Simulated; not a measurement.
# CdF6, a composed functional: a self-consistent calculation at fixed positions

Program: an electronic-structure code (development build), plane waves with its own PAW datasets. The system is an isolated atom, molecule or cluster in a periodic box.

## Input

Lengths are in Å, energies in eV and positions fractional. Keys for the starting density, mixing and convergence are left out.

```yaml
crystal:
  lattice:
    - [12.987227, 0.0, 0.0]
    - [0.0, 12.227902, 0.0]
    - [0.0, 0.0, 12.313669]
  atoms:
    - { symbol: Cd, position: [0.499199322, 0.496608871, 0.496935218] }
    - { symbol: F, position: [0.533910946, 0.393793851, 0.392768924] }
    - { symbol: F, position: [0.370769887, 0.439993505, 0.515909538] }
    - { symbol: F, position: [0.465537234, 0.606206149, 0.607127463] }
    - { symbol: F, position: [0.629230113, 0.564930745, 0.482856177] }
    - { symbol: F, position: [0.449134924, 0.589523521, 0.391051012] }
    - { symbol: F, position: [0.545508349, 0.407600359, 0.608948988] }
kpoints:
  mp_grid: { grid: [1, 1, 1], shift: [0, 0, 0] }
magnetization:
  spin_polarized: false
scf:
  occupations: { method: gaussian, width: 0.0112 }
hamiltonian:
  pseudopotentials: { kind: paw }
  xc: { preset: r2scan0, exx: 0.277 }
basis:
  ecutwfc: 500
```

## Result

- Free energy: -13106.6555 eV per cell, -1872.3794 eV per atom (its zero depends on the PAW datasets)
- Valence electrons: 62
- k-points at the start of the run: 1
- Spin: not polarised

Electrons near each atom are the smooth valence density's integral over a sphere (radii in Å: Cd 1.40, F 0.96). The spheres may overlap, only waves up to 11 Å⁻¹ are summed, and the values aren't ionic charges.

| Atom | Electrons |
|---|---|
| Cd 1 | 20.26 |
| F 2 | 6.62 |
| F 3 | 6.65 |
| F 4 | 6.56 |
| F 5 | 6.60 |
| F 6 | 6.63 |
| F 7 | 6.63 |

Long-wave Fourier components of the smooth valence density, as its integral over the cell times exp(-iG·r), in electrons:

| h k l | d, Å | Re | Im |
|---|---|---|---|
| 1 0 0 | 12.987 | -55.5 | -0.34 |
| 0 0 1 | 12.314 | -54.5 | -0.41 |
| 0 1 0 | 12.228 | -54.4 | -0.29 |
| 1 0 1 | 8.936 | 48.7 | 0.62 |
| 1 0 -1 | 8.936 | 48.2 | -0.07 |
| 1 1 0 | 8.903 | 48.9 | 0.75 |
| 1 -1 0 | 8.903 | 48.5 | -0.02 |
| 0 1 1 | 8.677 | 48.2 | 0.70 |
| 0 1 -1 | 8.677 | 48.4 | -0.17 |
| 1 1 1 | 7.215 | -42.2 | -1.05 |
| 1 1 -1 | 7.215 | -42.4 | -0.27 |
| 1 -1 1 | 7.215 | -44.1 | -0.33 |
| 1 -1 -1 | 7.215 | -43.0 | 0.39 |
| 2 0 0 | 6.494 | 40.0 | 0.58 |

This state isn't known to be the ground state.
